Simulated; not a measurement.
# PbFeO3, CAM-B3LYP: a self-consistent calculation at fixed positions

Program: an electronic-structure code (development build), plane waves with its own PAW datasets. The cell is a known structure type with other elements put in, at an estimated volume. It was generated, and needn't be a real material.

## Input

Lengths are in Å, energies in eV and positions fractional. Keys for the starting density, mixing and convergence are left out.

```yaml
crystal:
  lattice:
    - [3.90456614, 0.0, 0.0]
    - [0.0, 3.90456614, 0.0]
    - [0.0, 0.0, 4.03796381]
  atoms:
    - { symbol: Pb, position: [0.0, 0.0, 0.0], spin: 0.0 }
    - { symbol: Fe, position: [0.5, 0.5, 0.5284], spin: 4.0 }
    - { symbol: O, position: [0.5, 0.5, 0.084], spin: 0.0 }
    - { symbol: O, position: [0.5, 0.0, 0.582], spin: 0.0 }
    - { symbol: O, position: [0.0, 0.5, 0.582], spin: 0.0 }
kpoints:
  mp_grid: { grid: [5, 5, 5], shift: [0, 0, 0] }
magnetization:
  spin_polarized: true
scf:
  occupations: { method: fermi_dirac }
hamiltonian:
  pseudopotentials: { kind: paw }
  xc: cam_b3lyp
basis:
  ecutwfc: 420
```

## Result

- Free energy: -18132.1649 eV per cell, -3626.4330 eV per atom (its zero depends on the PAW datasets)
- Energy extrapolated to zero smearing: -18132.1627 eV per cell
- Valence electrons: 48
- k-points at the start of the run: 18
- Spin: collinear
- Total spin moment of the cell: about 4.0 μB

Electrons near each atom are the smooth valence density's integral over a sphere (radii in Å: Pb 1.40, Fe 1.40, O 0.95). The spheres may overlap, only waves up to 11 Å⁻¹ are summed, and the values aren't ionic charges. The spin moments are the program's own, from other spheres that don't overlap.

| Atom | Electrons | Spin moment, μB |
|---|---|---|
| Pb 1 | 11.76 | 0.01 |
| Fe 2 | 16.21 | 3.40 |
| O 3 | 5.67 | 0.15 |
| O 4 | 5.68 | 0.01 |
| O 5 | 5.68 | 0.01 |

Long-wave Fourier components of the smooth valence density, as the integral over the cell of the density times exp(-iG·r), in electrons:

| h k l | d, Å | Re | Im |
|---|---|---|---|
| 0 0 1 | 4.038 | -7.57 | 4.67 |
| 0 1 0 | 3.905 | -8.37 | 0.00 |
| 1 0 0 | 3.905 | -8.37 | 0.00 |
| 0 1 1 | 2.807 | 13.7 | 0.29 |
| 0 1 -1 | 2.807 | 13.7 | -0.29 |
| 1 0 1 | 2.807 | 13.7 | 0.29 |
| 1 0 -1 | 2.807 | 13.7 | -0.29 |
| 1 1 0 | 2.761 | 13.1 | 0.00 |
| 1 -1 0 | 2.761 | 13.1 | 0.00 |
| 1 1 1 | 2.279 | 5.50 | -3.73 |
| 1 1 -1 | 2.279 | 5.50 | 3.73 |
| 1 -1 1 | 2.279 | 5.50 | -3.73 |
| 1 -1 -1 | 2.279 | 5.50 | 3.73 |
| 0 0 2 | 2.019 | 16.8 | -10.9 |

This state isn't known to be the ground state. A hybrid can settle in a wrong state on a partly filled d or f shell, so these values are doubtful.
